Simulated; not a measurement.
# Ag3Ca3As3, a composed functional: a self-consistent calculation at fixed positions

Program: an electronic-structure code (development build), plane waves with its own PAW datasets. The cell is strained, with displaced atoms. It was generated, and needn't be a real material.

## Input

Lengths are in Å, energies in eV and positions fractional. Keys for the starting density, mixing and convergence are left out.

```yaml
crystal:
  lattice:
    - [7.339928, 0.09603, -0.082867]
    - [-3.5868, 6.164113, -0.063983]
    - [-0.049118, -0.072149, 4.42057]
  atoms:
    - { symbol: Ag, position: [0.228713, 0.991532, 0.015576] }
    - { symbol: Ag, position: [0.730594, 0.751299, 0.032758] }
    - { symbol: Ag, position: [0.01848, 0.233801, 0.98551] }
    - { symbol: Ca, position: [0.572999, 0.986623, 0.488629] }
    - { symbol: Ca, position: [0.416054, 0.431308, 0.506023] }
    - { symbol: Ca, position: [0.000281, 0.594814, 0.437743] }
    - { symbol: As, position: [0.345716, 0.664196, 0.970604] }
    - { symbol: As, position: [0.692832, 0.346855, 0.992801] }
    - { symbol: As, position: [0.031913, 0.012614, 0.497775] }
kpoints:
  mp_grid: { grid: [3, 3, 4], shift: [0.0, 0.5, 0.5] }
magnetization:
  spin_polarized: false
scf:
  occupations: { method: fermi_dirac, width: 0.0388 }
  lower_state_search: "off"
hamiltonian:
  pseudopotentials: { kind: paw }
  xc:
    exchange: { pbe: { weight: 1.0, kappa: 1.104, mu: 0.1932 } }
    correlation: pbesol
basis:
  ecutwfc: 420
```

## Result

- Free energy: -42753.9954 eV per cell, -4750.4439 eV per atom (its zero depends on the PAW datasets)
- Energy extrapolated to zero smearing: -42753.9954 eV per cell
- Valence electrons: 132
- k-points at the start of the run: 18
- Spin: not polarised

Electrons near each atom are the smooth valence density's integral over a sphere (radii in Å: Ag 1.40, Ca 1.40, As 1.40). The spheres may overlap, only waves up to 11 Å⁻¹ are summed, and the values aren't ionic charges.

| Atom | Electrons |
|---|---|
| Ag 1 | 18.08 |
| Ag 2 | 18.08 |
| Ag 3 | 18.06 |
| Ca 4 | 8.42 |
| Ca 5 | 8.48 |
| Ca 6 | 8.48 |
| As 7 | 14.16 |
| As 8 | 14.05 |
| As 9 | 14.11 |

Long-wave Fourier components of the smooth valence density, as the integral over the cell of the density times exp(-iG·r), in electrons:

| h k l | d, Å | Re | Im |
|---|---|---|---|
| 1 0 0 | 6.389 | 11.7 | -3.67 |
| 1 -1 0 | 6.246 | 16.4 | 1.79 |
| 0 1 0 | 6.208 | 11.5 | 2.30 |
| 0 0 1 | 4.418 | 37.1 | -3.68 |
| 1 0 -1 | 3.696 | -4.97 | 4.62 |
| 2 -1 0 | 3.668 | 13.0 | 3.07 |
| 0 1 -1 | 3.657 | -7.80 | 1.99 |
| 1 1 0 | 3.645 | 13.8 | -25.2 |
| 1 -1 -1 | 3.610 | 4.66 | 4.43 |
| 1 -1 1 | 3.603 | -5.19 | 1.76 |
| 1 0 1 | 3.574 | 1.44 | -0.12 |
| 1 -2 0 | 3.565 | 13.7 | -13.5 |
| 0 1 1 | 3.545 | 1.04 | -0.89 |
| 2 0 0 | 3.195 | -2.40 | -10.5 |

This state isn't known to be the ground state.
